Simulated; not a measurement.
# N2CeSrP4Sb4, PBE: a self-consistent calculation at fixed positions

Program: an electronic-structure code (development build), plane waves with its own PAW datasets. The cell is a stack of two films. It was generated, and needn't be a real material.

## Input

Lengths are in Å, energies in eV and positions fractional. Keys for the starting density, mixing and convergence are left out.

```yaml
crystal:
  lattice:
    - [5.9437, 0.036975, 0.078802]
    - [0.486317, -3.601359, -0.117493]
    - [0.158126, 0.407219, 12.637656]
  atoms:
    - { symbol: "N", position: [0.074304, 0.50226, 0.220131] }
    - { symbol: "N", position: [0.703508, 0.182173, 0.098348] }
    - { symbol: Ce, position: [0.934803, 0.562883, 0.034527] }
    - { symbol: Sr, position: [0.379369, 0.828836, 0.154032] }
    - { symbol: P, position: [0.358471, 0.49373, 0.379757] }
    - { symbol: P, position: [0.82829, 0.992556, 0.547436] }
    - { symbol: P, position: [0.287329, 0.473116, 0.727001] }
    - { symbol: P, position: [0.759606, 0.983322, 0.896066] }
    - { symbol: Sb, position: [0.854694, 0.490347, 0.373673] }
    - { symbol: Sb, position: [0.328828, 0.999863, 0.55165] }
    - { symbol: Sb, position: [0.787888, 0.479791, 0.720905] }
    - { symbol: Sb, position: [0.261403, 0.979869, 0.907025] }
kpoints:
  mp_grid: { grid: [3, 5, 2], shift: [0.5, 0.0, 0.5] }
magnetization:
  spin_polarized: false
scf:
  occupations: { method: fermi_dirac }
  lower_state_search: "off"
hamiltonian:
  pseudopotentials: { kind: paw }
  xc: pbe
basis:
  ecutwfc: 420
```

## Result

- Free energy: -39846.2876 eV per cell, -3320.5240 eV per atom (its zero depends on the PAW datasets)
- Energy extrapolated to zero smearing: -39846.1646 eV per cell
- Valence electrons: 112
- k-points at the start of the run: 15
- Spin: not polarised

Electrons near each atom are the smooth valence density's integral over a sphere (radii in Å: N 1.02, Ce 1.40, Sr 1.40, P 1.39, Sb 1.40). The spheres may overlap, only waves up to 11 Å⁻¹ are summed, and the values aren't ionic charges.

| Atom | Electrons |
|---|---|
| N 1 | 4.56 |
| N 2 | 4.63 |
| Ce 3 | 9.60 |
| Sr 4 | 8.12 |
| P 5 | 4.15 |
| P 6 | 4.28 |
| P 7 | 4.21 |
| P 8 | 4.44 |
| Sb 9 | 12.88 |
| Sb 10 | 12.93 |
| Sb 11 | 12.92 |
| Sb 12 | 13.08 |

Long-wave Fourier components of the smooth valence density, as its integral over the cell times exp(-iG·r), in electrons:

| h k l | d, Å | Re | Im |
|---|---|---|---|
| 0 0 1 | 12.613 | 2.03 | 4.28 |
| 0 0 2 | 6.306 | 6.73 | -0.69 |
| 1 0 0 | 5.893 | 8.03 | -0.34 |
| 1 0 1 | 5.410 | 4.55 | -6.95 |
| 1 0 -1 | 5.270 | 2.72 | 0.99 |
| 1 0 2 | 4.381 | -1.76 | -2.03 |
| 1 0 -2 | 4.234 | -1.34 | -16.7 |
| 0 0 3 | 4.204 | 1.65 | -3.09 |
| 0 1 0 | 3.599 | -4.91 | 2.96 |
| 0 1 -1 | 3.523 | 3.35 | -5.24 |
| 1 0 3 | 3.479 | 41.7 | 12.1 |
| 0 1 1 | 3.401 | 8.53 | 12.7 |
| 1 0 -3 | 3.368 | -15.8 | 24.1 |
| 1 1 0 | 3.264 | -12.4 | -28.1 |

This state isn't known to be the ground state.
